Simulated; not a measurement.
# Cd2AsP2, a composed functional: a self-consistent calculation at fixed positions

Program: an electronic-structure code (development build), plane waves with its own PAW datasets. The cell is a known structure type with other elements put in, then strained and with its atoms displaced. It was generated, and needn't be a real material.

## Input

Lengths are in Å, energies in eV and positions fractional. Keys for the starting density, mixing and convergence are left out.

```yaml
crystal:
  lattice:
    - [2.138182, 3.71882, 0.000922]
    - [-2.056321, 3.671558, -0.011318]
    - [0.020121, -0.009867, 6.992416]
  atoms:
    - { symbol: Cd, position: [0.326283, 0.32715, 0.642228] }
    - { symbol: Cd, position: [0.647169, 0.676845, 0.368658] }
    - { symbol: As, position: [0.002912, 0.00217, 0.992198] }
    - { symbol: P, position: [0.341466, 0.338076, 0.236136] }
    - { symbol: P, position: [0.66526, 0.665215, 0.762142] }
kpoints:
  mp_grid: { grid: [5, 5, 3], shift: [0.0, 0.5, 0.5] }
magnetization:
  spin_polarized: false
scf:
  occupations: { method: fermi_dirac }
  lower_state_search: "off"
hamiltonian:
  pseudopotentials: { kind: paw }
  xc: { exchange: { rpbe: 0.45, b88: 0.55 }, correlation: pbe }
basis:
  ecutwfc: 420
```

## Result

- Free energy: -22917.8591 eV per cell, -4583.5718 eV per atom (its zero depends on the PAW datasets)
- Energy extrapolated to zero smearing: -22917.8163 eV per cell
- Valence electrons: 65
- k-points at the start of the run: 38
- Spin: not polarised

Electrons near each atom are the smooth valence density's integral over a sphere (radii in Å: Cd 1.40, As 1.40, P 1.39). The spheres may overlap, only waves up to 11 Å⁻¹ are summed, and the values aren't ionic charges.

| Atom | Electrons |
|---|---|
| Cd 1 | 18.83 |
| Cd 2 | 18.82 |
| As 3 | 13.57 |
| P 4 | 4.35 |
| P 5 | 4.40 |

Long-wave Fourier components of the smooth valence density, as its integral over the cell times exp(-iG·r), in electrons:

| h k l | d, Å | Re | Im |
|---|---|---|---|
| 0 0 1 | 6.992 | -9.56 | 1.48 |
| 1 1 0 | 3.695 | -6.57 | -1.38 |
| 1 0 0 | 3.683 | -7.58 | -1.48 |
| 0 1 0 | 3.613 | -5.11 | 0.05 |
| 0 0 2 | 3.496 | 1.86 | 1.31 |
| 1 1 -1 | 3.271 | 34.4 | 2.23 |
| 1 0 1 | 3.263 | 34.8 | 1.76 |
| 1 1 1 | 3.263 | 5.03 | -0.25 |
| 1 0 -1 | 3.253 | 5.60 | -1.76 |
| 0 1 -1 | 3.218 | 3.10 | -0.93 |
| 0 1 1 | 3.201 | 33.9 | -0.89 |
| 1 1 -2 | 2.543 | -8.75 | -3.74 |
| 1 0 2 | 2.540 | -8.29 | 0.42 |
| 1 1 2 | 2.536 | 31.9 | 0.63 |

This state isn't known to be the ground state.
